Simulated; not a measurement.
# As4Mg4Na4, r2SCAN: a self-consistent calculation at fixed positions

Program: an electronic-structure code (development build), plane waves with its own PAW datasets. The cell is strained, with displaced atoms. It was generated, and needn't be a real material.

## Input

Lengths are in Å, energies in eV and positions fractional. Keys for the starting density, mixing and convergence are left out.

```yaml
crystal:
  lattice:
    - [4.319889, -0.004873, -6.977642]
    - [0.001265, 4.317053, 0.003802]
    - [4.306498, 0.007402, 6.969347]
  atoms:
    - { symbol: As, position: [0.032739, 0.221356, 0.242633] }
    - { symbol: As, position: [0.525821, 0.275882, 0.717379] }
    - { symbol: As, position: [0.459249, 0.790081, 0.246202] }
    - { symbol: As, position: [0.971437, 0.756049, 0.76769] }
    - { symbol: Mg, position: [0.383717, 0.284722, 0.374668] }
    - { symbol: Mg, position: [0.848895, 0.233372, 0.869229] }
    - { symbol: Mg, position: [0.132374, 0.757635, 0.139245] }
    - { symbol: Mg, position: [0.639014, 0.75106, 0.644061] }
    - { symbol: Na, position: [0.291547, 0.241569, 0.922945] }
    - { symbol: Na, position: [0.812924, 0.212073, 0.433524] }
    - { symbol: Na, position: [0.171917, 0.752947, 0.534735] }
    - { symbol: Na, position: [0.684227, 0.739753, 0.071503] }
kpoints:
  mp_grid: { grid: [3, 4, 3], shift: [0.5, 0.0, 0.0] }
magnetization:
  spin_polarized: false
scf:
  occupations: { method: fermi_dirac }
  lower_state_search: "off"
hamiltonian:
  pseudopotentials: { kind: paw }
  xc: r2scan
basis:
  ecutwfc: 500
```

## Result

- Free energy: -33126.7099 eV per cell, -2760.5592 eV per atom (its zero depends on the PAW datasets)
- Energy extrapolated to zero smearing: -33126.7099 eV per cell
- Valence electrons: 136
- k-points at the start of the run: 19
- Spin: not polarised

Electrons near each atom are the smooth valence density's integral over a sphere (radii in Å: As 1.40, Mg 1.40, Na 1.40). The spheres may overlap, only waves up to 11 Å⁻¹ are summed, and the values aren't ionic charges.

| Atom | Electrons |
|---|---|
| As 1 | 14.29 |
| As 2 | 14.37 |
| As 3 | 14.29 |
| As 4 | 14.26 |
| Mg 5 | 9.19 |
| Mg 6 | 9.19 |
| Mg 7 | 9.21 |
| Mg 8 | 9.23 |
| Na 9 | 8.22 |
| Na 10 | 8.24 |
| Na 11 | 8.25 |
| Na 12 | 8.24 |

Long-wave Fourier components of the smooth valence density, as the integral over the cell of the density times exp(-iG·r), in electrons:

| h k l | d, Å | Re | Im |
|---|---|---|---|
| 1 0 0 | 7.343 | 0.57 | -0.14 |
| 0 0 1 | 7.330 | -1.20 | -1.30 |
| 1 0 -1 | 6.973 | 28.8 | 0.75 |
| 0 1 0 | 4.317 | 5.14 | 0.38 |
| 1 0 1 | 4.313 | -9.66 | -0.38 |
| 2 0 -1 | 4.096 | -3.91 | 1.83 |
| 1 0 -2 | 4.089 | -0.98 | -7.05 |
| 1 -1 0 | 3.722 | 3.71 | -0.92 |
| 0 1 1 | 3.722 | 2.50 | -2.02 |
| 1 1 0 | 3.721 | 4.87 | 2.49 |
| 0 1 -1 | 3.717 | -0.97 | 8.20 |
| 1 -1 -1 | 3.674 | -24.3 | -3.46 |
| 2 0 0 | 3.671 | 18.5 | -1.44 |
| 1 1 -1 | 3.668 | 22.3 | -5.33 |

This state isn't known to be the ground state.
